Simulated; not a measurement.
# Fe2F4, r2SCAN: a self-consistent calculation at fixed positions

Program: an electronic-structure code (development build), plane waves with its own PAW datasets. The cell is a known structure type with other elements put in, at an estimated volume. It was generated, and needn't be a real material.

## Input

Lengths are in Å, energies in eV and positions fractional. Keys for the starting density, mixing and convergence are left out.

```yaml
crystal:
  lattice:
    - [3.837632, 0.0, 0.0]
    - [0.0, 4.620496, 0.0]
    - [0.0, 0.0, 2.864644]
  atoms:
    - { symbol: Fe, position: [0.0, 0.0, 0.0] }
    - { symbol: Fe, position: [0.5, 0.5, 0.5] }
    - { symbol: F, position: [0.2134, 0.369, 0.0] }
    - { symbol: F, position: [0.7866, 0.631, 0.0] }
    - { symbol: F, position: [0.7134, 0.131, 0.5] }
    - { symbol: F, position: [0.2866, 0.869, 0.5] }
kpoints:
  mp_grid: { grid: [5, 4, 6], shift: [0.0, 0.0, 0.0] }
magnetization:
  spin_polarized: false
scf:
  occupations: { method: gaussian, width: 0.0108 }
  lower_state_search: "off"
hamiltonian:
  pseudopotentials: { kind: paw }
  xc: r2scan
basis:
  ecutwfc: 500
```

## Result

- Free energy: -12208.6221 eV per cell, -2034.7704 eV per atom (its zero depends on the PAW datasets)
- Energy extrapolated to zero smearing: -12208.6221 eV per cell
- Valence electrons: 60
- k-points at the start of the run: 36
- Spin: not polarised

Electrons near each atom are the smooth valence density's integral over a sphere (radii in Å: Fe 1.40, F 0.96). The spheres may overlap, only waves up to 11 Å⁻¹ are summed, and the values aren't ionic charges.

| Atom | Electrons |
|---|---|
| Fe 1 | 16.85 |
| Fe 2 | 16.85 |
| F 3 | 6.87 |
| F 4 | 6.87 |
| F 5 | 6.87 |
| F 6 | 6.87 |

Long-wave Fourier components of the smooth valence density, as the integral over the cell of the density times exp(-iG·r), in electrons:

| h k l | d, Å | Re | Im |
|---|---|---|---|
| 1 1 0 | 2.952 | 19.2 | 0.00 |
| 1 -1 0 | 2.952 | 19.2 | 0.00 |
| 0 1 1 | 2.435 | 7.07 | 0.00 |
| 0 1 -1 | 2.435 | 7.07 | 0.00 |
| 0 2 0 | 2.310 | 17.9 | 0.00 |
| 1 0 1 | 2.296 | 23.3 | 0.00 |
| 1 0 -1 | 2.296 | 23.3 | 0.00 |
| 1 1 1 | 2.056 | -11.8 | 0.00 |
| 1 1 -1 | 2.056 | -11.8 | 0.00 |
| 1 -1 1 | 2.056 | 11.8 | 0.00 |
| 1 -1 -1 | 2.056 | 11.8 | 0.00 |
| 1 2 0 | 1.979 | 15.3 | 0.00 |
| 1 -2 0 | 1.979 | -15.3 | 0.00 |
| 2 0 0 | 1.919 | 2.67 | 0.00 |

This state isn't known to be the ground state. Spin polarisation was switched off, and a magnetic state may lie much lower.
